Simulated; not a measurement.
# Cs2Al4F8, r2SCAN: a self-consistent calculation at fixed positions

Program: an electronic-structure code (development build), plane waves with its own PAW datasets. The cell is a known structure type with other elements put in, then strained and with its atoms displaced. It was generated, and needn't be a real material.

## Input

Lengths are in Å, energies in eV and positions fractional. Keys for the starting density, mixing and convergence are left out.

```yaml
crystal:
  lattice:
    - [2.849149, 4.961081, -0.000702]
    - [-2.86593, 4.970769, -0.006615]
    - [0.009957, -0.007113, 9.605869]
  atoms:
    - { symbol: Cs, position: [0.974585, 0.008221, 0.238545] }
    - { symbol: Cs, position: [0.002816, 0.037499, 0.728871] }
    - { symbol: Al, position: [0.342464, 0.322954, 0.058083] }
    - { symbol: Al, position: [0.607402, 0.771756, 0.545243] }
    - { symbol: Al, position: [0.330065, 0.321348, 0.458206] }
    - { symbol: Al, position: [0.663125, 0.688926, 0.959082] }
    - { symbol: F, position: [0.321509, 0.317611, 0.277602] }
    - { symbol: F, position: [0.619194, 0.681003, 0.753495] }
    - { symbol: F, position: [0.312696, 0.654795, 0.020663] }
    - { symbol: F, position: [0.346766, 0.996856, 0.510711] }
    - { symbol: F, position: [0.953456, 0.372643, 0.014485] }
    - { symbol: F, position: [0.690944, 0.26316, 0.49014] }
    - { symbol: F, position: [0.615037, 0.011573, 0.974163] }
    - { symbol: F, position: [0.995355, 0.703135, 0.504408] }
kpoints:
  mp_grid: { grid: [4, 4, 2], shift: [0.0, 0.0, 0.5] }
magnetization:
  spin_polarized: false
scf:
  occupations: { method: gaussian, width: 0.0682 }
  lower_state_search: "off"
hamiltonian:
  pseudopotentials: { kind: paw }
  xc: r2scan
basis:
  ecutwfc: 500
```

## Result

- Free energy: -20016.3038 eV per cell, -1429.7360 eV per atom (its zero depends on the PAW datasets)
- Energy extrapolated to zero smearing: -20016.2991 eV per cell
- Valence electrons: 86
- k-points at the start of the run: 16
- Spin: not polarised

Electrons near each atom are the smooth valence density's integral over a sphere (radii in Å: Cs 1.40, Al 1.40, F 0.96). The spheres may overlap, only waves up to 11 Å⁻¹ are summed, and the values aren't ionic charges.

| Atom | Electrons |
|---|---|
| Cs 1 | 6.72 |
| Cs 2 | 6.72 |
| Al 3 | 2.51 |
| Al 4 | 4.37 |
| Al 5 | 2.96 |
| Al 6 | 2.99 |
| F 7 | 6.79 |
| F 8 | 6.73 |
| F 9 | 6.74 |
| F 10 | 6.95 |
| F 11 | 6.76 |
| F 12 | 6.73 |
| F 13 | 6.83 |
| F 14 | 6.72 |

Long-wave Fourier components of the smooth valence density, as its integral over the cell times exp(-iG·r), in electrons:

| h k l | d, Å | Re | Im |
|---|---|---|---|
| 0 0 1 | 9.606 | -1.80 | -0.34 |
| 1 1 0 | 4.966 | 1.17 | 1.02 |
| 0 1 0 | 4.961 | 6.50 | -1.35 |
| 1 0 0 | 4.946 | -0.21 | 0.27 |
| 0 0 2 | 4.803 | 19.0 | -1.53 |
| 1 1 -1 | 4.414 | -13.9 | -3.30 |
| 0 1 -1 | 4.412 | 5.84 | -0.68 |
| 1 1 1 | 4.409 | 11.6 | -3.42 |
| 0 1 1 | 4.403 | -17.7 | 3.73 |
| 1 0 1 | 4.399 | -11.6 | -2.29 |
| 1 0 -1 | 4.396 | 9.22 | 3.30 |
| 0 1 -2 | 3.455 | -4.31 | 0.86 |
| 1 1 -2 | 3.455 | -0.04 | 7.98 |
| 1 1 2 | 3.450 | -7.58 | 0.58 |

This state isn't known to be the ground state.
